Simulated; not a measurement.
# La2Co2FeC, HSE06: a self-consistent calculation at fixed positions

Program: an electronic-structure code (development build), plane waves with its own PAW datasets. The cell is a known structure type with other elements put in, at an estimated volume. It was generated, and needn't be a real material.

## Input

Lengths are in Å, energies in eV and positions fractional. Keys for the starting density, mixing and convergence are left out.

```yaml
crystal:
  lattice:
    - [-2.022292, 3.085098, 4.54153]
    - [4.044584, 0.0, 0.0]
    - [2.022292, 3.085098, -4.54153]
  atoms:
    - { symbol: La, position: [0.30991, 0.80991, 0.69009] }
    - { symbol: La, position: [0.69009, 0.19009, 0.30991] }
    - { symbol: Co, position: [0.7956, 0.5, 0.7956] }
    - { symbol: Co, position: [0.2044, 0.5, 0.2044] }
    - { symbol: Fe, position: [0.0, 0.0, 0.0] }
    - { symbol: C, position: [0.5, 0.5, 0.5] }
kpoints:
  mp_grid: { grid: [2, 3, 2], shift: [0, 0, 0] }
magnetization:
  spin_polarized: false
scf:
  occupations: { method: gaussian, width: 0.0121 }
hamiltonian:
  pseudopotentials: { kind: paw }
  xc: hse06
basis:
  ecutwfc: 420
```

## Result

The hybrid ran on the mesh above. Its free energy and density were then corrected to a 4×5×4 mesh, by adding the change that a PBE run showed between the two meshes.

- Free energy: -27484.1026 eV per cell, -4580.6838 eV per atom (its zero depends on the PAW datasets)
- Valence electrons: 76
- k-points at the start of the run: 6
- Spin: not polarised

Electrons near each atom are the smooth valence density's integral over a sphere (radii in Å: La 1.40, Co 1.39, Fe 1.40, C 1.06). The spheres may overlap, only waves up to 11 Å⁻¹ are summed, and the values aren't ionic charges.

| Atom | Electrons |
|---|---|
| La 1 | 8.18 |
| La 2 | 8.18 |
| Co 3 | 17.18 |
| Co 4 | 17.18 |
| Fe 5 | 15.63 |
| C 6 | 3.90 |

Long-wave Fourier components of the smooth valence density, as its integral over the cell times exp(-iG·r), in electrons:

| h k l | d, Å | Re | Im |
|---|---|---|---|
| 1 0 0 | 5.104 | 13.9 | 0.00 |
| 0 0 1 | 5.104 | 13.9 | 0.00 |
| 1 0 -1 | 4.542 | 37.0 | 0.00 |
| 0 1 0 | 3.695 | -13.9 | 0.00 |
| 1 -1 -1 | 3.695 | -13.9 | 0.00 |
| 1 -1 0 | 3.383 | -2.32 | 0.00 |
| 0 1 1 | 3.383 | -2.32 | 0.00 |
| 1 0 1 | 3.085 | 0.83 | 0.00 |
| 2 0 -1 | 2.718 | 21.3 | 0.00 |
| 1 0 -2 | 2.718 | 21.3 | 0.00 |
| 0 1 -1 | 2.713 | 10.9 | 0.00 |
| 1 1 0 | 2.713 | 10.9 | 0.00 |
| 2 -1 -1 | 2.713 | 10.9 | 0.00 |
| 1 -1 -2 | 2.713 | 10.9 | 0.00 |

This state isn't known to be the ground state.
